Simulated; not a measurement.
# La2Au4, r2SCAN: a self-consistent calculation at fixed positions

Program: an electronic-structure code (development build), plane waves with its own PAW datasets. The cell is a known structure type with other elements put in, then strained and with its atoms displaced. It was generated, and needn't be a real material.

## Input

Lengths are in Å, energies in eV and positions fractional. Keys for the starting density, mixing and convergence are left out.

```yaml
crystal:
  lattice:
    - [-0.0178, 4.02878, 3.874323]
    - [4.126644, 0.06475, 3.791773]
    - [4.108456, 3.928042, 0.082939]
  atoms:
    - { symbol: La, position: [0.050273, 0.00999, 0.954249] }
    - { symbol: La, position: [0.282208, 0.248167, 0.216902] }
    - { symbol: Au, position: [0.574139, 0.624988, 0.688135] }
    - { symbol: Au, position: [0.124966, 0.602714, 0.641494] }
    - { symbol: Au, position: [0.608067, 0.60424, 0.157819] }
    - { symbol: Au, position: [0.603721, 0.121013, 0.644701] }
kpoints:
  mp_grid: { grid: [4, 4, 4], shift: [0.5, 0.0, 0.5] }
magnetization:
  spin_polarized: false
scf:
  occupations: { method: fermi_dirac }
  lower_state_search: "off"
hamiltonian:
  pseudopotentials: { kind: paw }
  xc: r2scan
basis:
  ecutwfc: 500
```

## Result

- Free energy: -65185.4447 eV per cell, -10864.2408 eV per atom (its zero depends on the PAW datasets)
- Energy extrapolated to zero smearing: -65185.3626 eV per cell
- Valence electrons: 98
- k-points at the start of the run: 32
- Spin: not polarised

Electrons near each atom are the smooth valence density's integral over a sphere (radii in Å: La 1.40, Au 1.40). The spheres may overlap, only waves up to 11 Å⁻¹ are summed, and the values aren't ionic charges.

| Atom | Electrons |
|---|---|
| La 1 | 8.35 |
| La 2 | 8.36 |
| Au 3 | 18.12 |
| Au 4 | 18.06 |
| Au 5 | 18.08 |
| Au 6 | 18.11 |

Long-wave Fourier components of the smooth valence density, as its integral over the cell times exp(-iG·r), in electrons:

| h k l | d, Å | Re | Im |
|---|---|---|---|
| 1 0 0 | 4.638 | -21.9 | 6.13 |
| 1 1 1 | 4.612 | -13.1 | -17.5 |
| 0 1 0 | 4.503 | -17.2 | 11.6 |
| 0 0 1 | 4.477 | -8.52 | 20.5 |
| 0 1 1 | 4.126 | -2.59 | 1.09 |
| 1 0 1 | 3.943 | 1.92 | -0.30 |
| 1 1 0 | 3.789 | 3.20 | -0.24 |
| 1 -1 0 | 2.864 | 6.57 | 1.92 |
| 1 1 2 | 2.838 | 8.21 | 6.84 |
| 2 1 1 | 2.792 | 6.60 | -1.80 |
| 1 2 1 | 2.791 | 6.56 | 3.42 |
| 1 0 -1 | 2.790 | 3.43 | 2.12 |
| 0 1 -1 | 2.675 | 5.61 | -0.15 |
| 1 -1 -1 | 2.474 | 20.3 | 14.1 |

This state isn't known to be the ground state.
